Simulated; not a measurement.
# Fe2C2O6, a composed functional: a self-consistent calculation at fixed positions

Program: an electronic-structure code (development build), plane waves with its own PAW datasets. The cell matches entry 5000036 of the Crystallography Open Database, at 1.011 times its volume per atom.

## Input

Lengths are in Å, energies in eV and positions fractional. Keys for the starting density, mixing and convergence are left out.

```yaml
crystal:
  lattice:
    - [2.35465572, 1.35946286, 5.14588337]
    - [-2.35465572, 1.35946286, 5.14588337]
    - [0.0, -2.71892572, 5.14588337]
  atoms:
    - { symbol: Fe, position: [0.0, 0.0, 0.0] }
    - { symbol: Fe, position: [0.5, 0.5, 0.5] }
    - { symbol: C, position: [0.25, 0.25, 0.25] }
    - { symbol: C, position: [0.75, 0.75, 0.75] }
    - { symbol: O, position: [0.52427, 0.97573, 0.25] }
    - { symbol: O, position: [0.25, 0.52427, 0.97573] }
    - { symbol: O, position: [0.97573, 0.25, 0.52427] }
    - { symbol: O, position: [0.47573, 0.02427, 0.75] }
    - { symbol: O, position: [0.75, 0.47573, 0.02427] }
    - { symbol: O, position: [0.02427, 0.75, 0.47573] }
kpoints:
  mp_grid: { grid: [5, 5, 5], shift: [0.0, 0.0, 0.0] }
magnetization:
  spin_polarized: false
scf:
  occupations: { method: fermi_dirac }
  lower_state_search: "off"
hamiltonian:
  pseudopotentials: { kind: paw }
  xc: { exchange: r2scan, correlation: pbe }
total_charge: 2
basis:
  ecutwfc: 500
```

## Result

- Free energy: -12895.4169 eV per cell, -1289.5417 eV per atom (its zero depends on the PAW datasets)
- Energy extrapolated to zero smearing: -12895.2374 eV per cell
- Valence electrons: 74
- k-points at the start of the run: 19
- Spin: not polarised

Electrons near each atom are the smooth valence density's integral over a sphere (radii in Å: Fe 1.40, C 1.06, O 0.95). The spheres may overlap, only waves up to 11 Å⁻¹ are summed, and the values aren't ionic charges.

| Atom | Electrons |
|---|---|
| Fe 1 | 14.94 |
| Fe 2 | 14.94 |
| C 3 | 5.75 |
| C 4 | 5.75 |
| O 5 | 5.87 |
| O 6 | 5.87 |
| O 7 | 5.87 |
| O 8 | 5.87 |
| O 9 | 5.87 |
| O 10 | 5.87 |

Long-wave Fourier components of the smooth valence density, as its integral over the cell times exp(-iG·r), in electrons:

| h k l | d, Å | Re | Im |
|---|---|---|---|
| 1 0 1 | 3.606 | 13.0 | 0.00 |
| 1 1 0 | 3.606 | 13.0 | 0.00 |
| 0 1 1 | 3.606 | 13.0 | 0.00 |
| 2 1 1 | 2.803 | 30.8 | 0.00 |
| 1 1 2 | 2.803 | 30.8 | 0.00 |
| 1 2 1 | 2.803 | 30.8 | 0.00 |
| 2 2 2 | 2.573 | -6.51 | 0.00 |
| 0 1 -1 | 2.355 | 12.7 | 0.00 |
| 1 0 -1 | 2.355 | 12.7 | 0.00 |
| 1 -1 0 | 2.355 | 12.7 | 0.00 |
| 0 1 2 | 2.141 | -14.9 | 0.00 |
| 1 0 2 | 2.141 | 14.9 | 0.00 |
| 2 0 1 | 2.141 | -14.9 | 0.00 |
| 2 1 0 | 2.141 | 14.9 | 0.00 |

This state isn't known to be the ground state.
